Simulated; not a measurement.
# Cr4As4, revPBE: a self-consistent calculation at fixed positions

Program: an electronic-structure code (development build), plane waves with its own PAW datasets. The cell is disordered. It was generated, and needn't be a real material.

## Input

Lengths are in Å, energies in eV and positions fractional. Keys for the starting density, mixing and convergence are left out.

```yaml
crystal:
  lattice:
    - [5.102924, 0.463328, -0.529489]
    - [-0.684493, 5.386823, 1.946304]
    - [-0.515689, 0.583845, 5.660936]
  atoms:
    - { symbol: Cr, position: [0.713352, 0.74663, 0.884742] }
    - { symbol: Cr, position: [0.30653, 0.922441, 0.034071] }
    - { symbol: Cr, position: [0.901171, 0.272613, 0.241005] }
    - { symbol: Cr, position: [0.588399, 0.262583, 0.638891] }
    - { symbol: As, position: [0.389085, 0.306019, 0.156451] }
    - { symbol: As, position: [0.704592, 0.755921, 0.415913] }
    - { symbol: As, position: [0.127802, 0.873279, 0.625909] }
    - { symbol: As, position: [0.154639, 0.5566, 0.459253] }
kpoints:
  mp_grid: { grid: [4, 4, 4], shift: [0.0, 0.5, 0.0] }
magnetization:
  spin_polarized: false
scf:
  occupations: { method: methfessel_paxton, width: 0.0683 }
  lower_state_search: "off"
hamiltonian:
  pseudopotentials: { kind: paw }
  xc: revpbe
basis:
  ecutwfc: 420
```

## Result

- Free energy: -32957.7992 eV per cell, -4119.7249 eV per atom (its zero depends on the PAW datasets)
- Energy extrapolated to zero smearing: -32957.7983 eV per cell
- Valence electrons: 116
- k-points at the start of the run: 32
- Spin: not polarised

Electrons near each atom are the smooth valence density's integral over a sphere (radii in Å: Cr 1.40, As 1.40). The spheres may overlap, only waves up to 11 Å⁻¹ are summed, and the values aren't ionic charges.

| Atom | Electrons |
|---|---|
| Cr 1 | 13.02 |
| Cr 2 | 13.18 |
| Cr 3 | 13.16 |
| Cr 4 | 13.00 |
| As 5 | 14.00 |
| As 6 | 14.14 |
| As 7 | 14.21 |
| As 8 | 14.12 |

Long-wave Fourier components of the smooth valence density, as the integral over the cell of the density times exp(-iG·r), in electrons:

| h k l | d, Å | Re | Im |
|---|---|---|---|
| 0 1 0 | 5.178 | 0.71 | 8.17 |
| 1 0 0 | 5.065 | -4.66 | -2.02 |
| 0 0 1 | 5.056 | -11.6 | -8.61 |
| 0 1 1 | 4.818 | -5.17 | 4.34 |
| 1 0 -1 | 3.927 | -8.93 | -0.39 |
| 1 -1 -1 | 3.784 | -10.7 | -4.12 |
| 1 1 0 | 3.646 | -3.95 | 4.76 |
| 1 -1 0 | 3.597 | 1.22 | -13.1 |
| 1 0 1 | 3.308 | -16.1 | -6.91 |
| 1 1 1 | 3.257 | -13.2 | -9.47 |
| 0 1 -1 | 3.019 | 24.7 | -14.5 |
| 0 2 1 | 2.867 | 1.19 | 12.3 |
| 0 1 2 | 2.805 | -26.2 | 15.8 |
| 1 1 -1 | 2.727 | -1.69 | -25.4 |

This state isn't known to be the ground state. Spin polarisation was switched off, and a magnetic state may lie much lower.
